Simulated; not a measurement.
# Tb2Se4Rb2, PBEsol +U: a self-consistent calculation at fixed positions

Program: an electronic-structure code (development build), plane waves with its own PAW datasets. The cell is a known structure type with other elements put in, at an estimated volume. It was generated, and needn't be a real material.

## Input

Lengths are in Å, energies in eV and positions fractional. Keys for the starting density, mixing and convergence are left out.

```yaml
crystal:
  lattice:
    - [2.145844, 1.238903, 7.900383]
    - [-2.145844, 3.716708, 0.0]
    - [2.145844, 6.194513, -7.900383]
  atoms:
    - { symbol: Tb, position: [0.0, 0.5, 0.5], spin: 6.0 }
    - { symbol: Tb, position: [0.5, 0.5, 0.0], spin: -6.0 }
    - { symbol: Se, position: [0.4642, 0.2321, 0.7679] }
    - { symbol: Se, position: [0.9642, 0.2321, 0.2679] }
    - { symbol: Se, position: [0.0358, 0.7679, 0.7321] }
    - { symbol: Se, position: [0.5358, 0.7679, 0.2321] }
    - { symbol: Rb, position: [0.0, 0.0, 0.0] }
    - { symbol: Rb, position: [0.5, 0.0, 0.5] }
kpoints:
  mp_grid: { grid: [3, 5, 3], shift: [0.5, 0.5, 0.0] }
magnetization:
  spin_polarized: true
scf:
  occupations: { method: fermi_dirac }
hamiltonian:
  pseudopotentials: { kind: paw }
  xc: pbesol
  hubbard:
    projectors: all-electron-ortho-atomic
    sites: [{ species: Tb, l: f, u_eff: 4.72 }]
    double_counting: amf
basis:
  ecutwfc: 420
```

## Result

- Free energy: -47825.3702 eV per cell, -5978.1713 eV per atom (its zero depends on the PAW datasets)
- Energy extrapolated to zero smearing: -47825.3685 eV per cell
- Valence electrons: 120
- k-points at the start of the run: 23
- Spin: collinear, with every site's spin moment under 0.01 μB

Electrons near each atom are the smooth valence density's integral over a sphere (radii in Å: Tb 1.40, Se 1.40, Rb 1.40). The spheres may overlap, only waves up to 11 Å⁻¹ are summed, and the values aren't ionic charges.

| Atom | Electrons |
|---|---|
| Tb 1 | 16.59 |
| Tb 2 | 16.59 |
| Se 3 | 15.07 |
| Se 4 | 15.07 |
| Se 5 | 15.07 |
| Se 6 | 15.07 |
| Rb 7 | 7.44 |
| Rb 8 | 7.44 |

Long-wave Fourier components of the smooth valence density, as its integral over the cell times exp(-iG·r), in electrons:

| h k l | d, Å | Re | Im |
|---|---|---|---|
| 1 0 -1 | 7.900 | -39.0 | 0.00 |
| 2 0 -2 | 3.950 | -1.49 | 0.00 |
| 1 0 1 | 3.672 | -10.2 | 0.00 |
| 0 1 0 | 3.672 | -10.2 | 0.00 |
| 0 1 2 | 3.672 | -10.2 | 0.00 |
| 0 0 2 | 3.546 | -11.4 | 0.00 |
| 1 -1 -1 | 3.546 | -11.4 | 0.00 |
| 1 1 1 | 3.546 | -11.4 | 0.00 |
| 2 0 0 | 3.149 | 73.2 | 0.00 |
| 1 -1 -3 | 3.149 | 73.2 | 0.00 |
| 1 1 -1 | 3.149 | 73.2 | 0.00 |
| 1 0 -3 | 2.925 | 8.46 | 0.00 |
| 2 -1 -2 | 2.925 | 8.46 | 0.00 |
| 2 1 0 | 2.925 | 8.46 | 0.00 |

This state isn't known to be the ground state. An open f shell has many self-consistent states, and a run often ends in a higher one.
